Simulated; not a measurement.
# C2O10Sc2Na2, r2SCAN: a self-consistent calculation at fixed positions

Program: an electronic-structure code (development build), plane waves with its own PAW datasets. The cell is a known structure type with other elements put in, at an estimated volume. It was generated, and needn't be a real material.

## Input

Lengths are in Å, energies in eV and positions fractional. Keys for the starting density, mixing and convergence are left out.

```yaml
crystal:
  lattice:
    - [4.823134, 0.0, 0.0]
    - [0.0, 10.607717, 0.0]
    - [0.0, 0.0, 4.338437]
  atoms:
    - { symbol: C, position: [0.0, 0.5, 0.452] }
    - { symbol: C, position: [0.5, 0.0, 0.548] }
    - { symbol: O, position: [0.257, 0.0, 0.708] }
    - { symbol: O, position: [0.757, 0.5, 0.292] }
    - { symbol: O, position: [0.743, 0.0, 0.708] }
    - { symbol: O, position: [0.243, 0.5, 0.292] }
    - { symbol: O, position: [0.0, 0.802, 0.25] }
    - { symbol: O, position: [0.5, 0.302, 0.75] }
    - { symbol: O, position: [0.0, 0.198, 0.25] }
    - { symbol: O, position: [0.5, 0.698, 0.75] }
    - { symbol: O, position: [0.5, 0.0, 0.24] }
    - { symbol: O, position: [0.0, 0.5, 0.76] }
    - { symbol: Sc, position: [0.0, 0.0, 0.25] }
    - { symbol: Sc, position: [0.5, 0.5, 0.75] }
    - { symbol: Na, position: [0.0, 0.25, 0.75] }
    - { symbol: Na, position: [0.5, 0.75, 0.25] }
kpoints:
  mp_grid: { grid: [4, 2, 4], shift: [0.5, 0.0, 0.0] }
magnetization:
  spin_polarized: false
scf:
  occupations: { method: fermi_dirac }
  lower_state_search: "off"
hamiltonian:
  pseudopotentials: { kind: paw }
  xc: r2scan
basis:
  ecutwfc: 500
```

## Result

- Free energy: -13444.5975 eV per cell, -840.2873 eV per atom (its zero depends on the PAW datasets)
- Energy extrapolated to zero smearing: -13444.2829 eV per cell
- Valence electrons: 108
- k-points at the start of the run: 12
- Spin: not polarised

Electrons near each atom are the smooth valence density's integral over a sphere (radii in Å: C 1.06, O 0.95, Sc 1.40, Na 1.40). The spheres may overlap, only waves up to 11 Å⁻¹ are summed, and the values aren't ionic charges.

| Atom | Electrons |
|---|---|
| C 1 | 5.24 |
| C 2 | 5.24 |
| O 3 | 5.82 |
| O 4 | 5.82 |
| O 5 | 5.82 |
| O 6 | 5.82 |
| O 7 | 5.38 |
| O 8 | 5.38 |
| O 9 | 5.43 |
| O 10 | 5.43 |
| O 11 | 5.87 |
| O 12 | 5.87 |
| Sc 13 | 9.47 |
| Sc 14 | 9.47 |
| Na 15 | 8.39 |
| Na 16 | 8.39 |

Long-wave Fourier components of the smooth valence density, as its integral over the cell times exp(-iG·r), in electrons:

| h k l | d, Å | Re | Im |
|---|---|---|---|
| 0 2 0 | 5.304 | 22.9 | -0.03 |
| 1 1 0 | 4.391 | 5.67 | -15.1 |
| 1 -1 0 | 4.391 | 5.67 | 15.1 |
| 0 0 1 | 4.338 | -10.1 | 0.00 |
| 0 1 1 | 4.016 | 14.6 | -10.6 |
| 0 1 -1 | 4.016 | -14.6 | 10.6 |
| 0 2 1 | 3.358 | -8.71 | -0.01 |
| 0 2 -1 | 3.358 | -8.71 | -0.01 |
| 1 0 1 | 3.225 | 0.00 | -10.7 |
| 1 0 -1 | 3.225 | 0.00 | 10.7 |
| 1 1 1 | 3.086 | 3.29 | 0.01 |
| 1 1 -1 | 3.086 | 3.29 | 0.01 |
| 1 -1 1 | 3.086 | 3.29 | -0.01 |
| 1 -1 -1 | 3.086 | 3.29 | -0.01 |

This state isn't known to be the ground state.
